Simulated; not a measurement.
# Sr2O4Cl2Sb2, r2SCAN: a self-consistent calculation at fixed positions

Program: an electronic-structure code (development build), plane waves with its own PAW datasets. The cell is a known structure type with other elements put in, then strained and with its atoms displaced. It was generated, and needn't be a real material.

## Input

Lengths are in Å, energies in eV and positions fractional. Keys for the starting density, mixing and convergence are left out.

```yaml
crystal:
  lattice:
    - [5.726967, -0.060125, -0.041002]
    - [2.929236, -6.428429, -0.042347]
    - [0.038654, -0.018832, -5.412233]
  atoms:
    - { symbol: Sr, position: [0.893946, 0.197039, 0.762734] }
    - { symbol: Sr, position: [0.144814, 0.709579, 0.232101] }
    - { symbol: O, position: [0.281256, 0.002549, 0.998156] }
    - { symbol: O, position: [0.736708, 0.973482, 0.542014] }
    - { symbol: O, position: [0.742838, 0.978619, 0.017028] }
    - { symbol: O, position: [0.281612, 0.986553, 0.43668] }
    - { symbol: Cl, position: [0.265331, 0.492483, 0.752602] }
    - { symbol: Cl, position: [0.758775, 0.488922, 0.257745] }
    - { symbol: Sb, position: [0.534498, 0.88121, 0.703602] }
    - { symbol: Sb, position: [0.4628, 0.149903, 0.235386] }
kpoints:
  mp_grid: { grid: [4, 3, 4], shift: [0.0, 0.5, 0.5] }
magnetization:
  spin_polarized: false
scf:
  occupations: { method: fermi_dirac, width: 0.1326 }
  lower_state_search: "off"
hamiltonian:
  pseudopotentials: { kind: paw }
  xc: r2scan
basis:
  ecutwfc: 500
```

## Result

- Free energy: -24560.2256 eV per cell, -2456.0226 eV per atom (its zero depends on the PAW datasets)
- Energy extrapolated to zero smearing: -24560.2256 eV per cell
- Valence electrons: 88
- k-points at the start of the run: 24
- Spin: not polarised

Electrons near each atom are the smooth valence density's integral over a sphere (radii in Å: Sr 1.40, O 0.95, Cl 1.28, Sb 1.40). The spheres may overlap, only waves up to 11 Å⁻¹ are summed, and the values aren't ionic charges.

| Atom | Electrons |
|---|---|
| Sr 1 | 8.04 |
| Sr 2 | 7.95 |
| O 3 | 5.72 |
| O 4 | 5.89 |
| O 5 | 5.77 |
| O 6 | 5.76 |
| Cl 7 | 6.23 |
| Cl 8 | 6.22 |
| Sb 9 | 13.87 |
| Sb 10 | 13.23 |

Long-wave Fourier components of the smooth valence density, as its integral over the cell times exp(-iG·r), in electrons:

| h k l | d, Å | Re | Im |
|---|---|---|---|
| 0 1 0 | 6.397 | 28.1 | 0.00 |
| 0 0 1 | 5.412 | -0.47 | -1.61 |
| 1 1 0 | 5.267 | -12.8 | 3.31 |
| 1 0 0 | 5.186 | -16.4 | -1.14 |
| 0 1 1 | 4.145 | -4.98 | 0.39 |
| 0 1 -1 | 4.118 | 3.26 | -6.97 |
| 1 1 1 | 3.805 | 10.1 | 3.33 |
| 1 0 1 | 3.764 | -3.39 | -0.72 |
| 1 1 -1 | 3.745 | -5.24 | 1.82 |
| 1 0 -1 | 3.726 | 9.05 | -2.47 |
| 1 2 0 | 3.455 | -13.0 | -3.41 |
| 1 -1 0 | 3.387 | -16.6 | 2.34 |
| 0 2 0 | 3.199 | 15.4 | -0.73 |
| 1 2 1 | 2.931 | 26.9 | 2.82 |

This state isn't known to be the ground state.
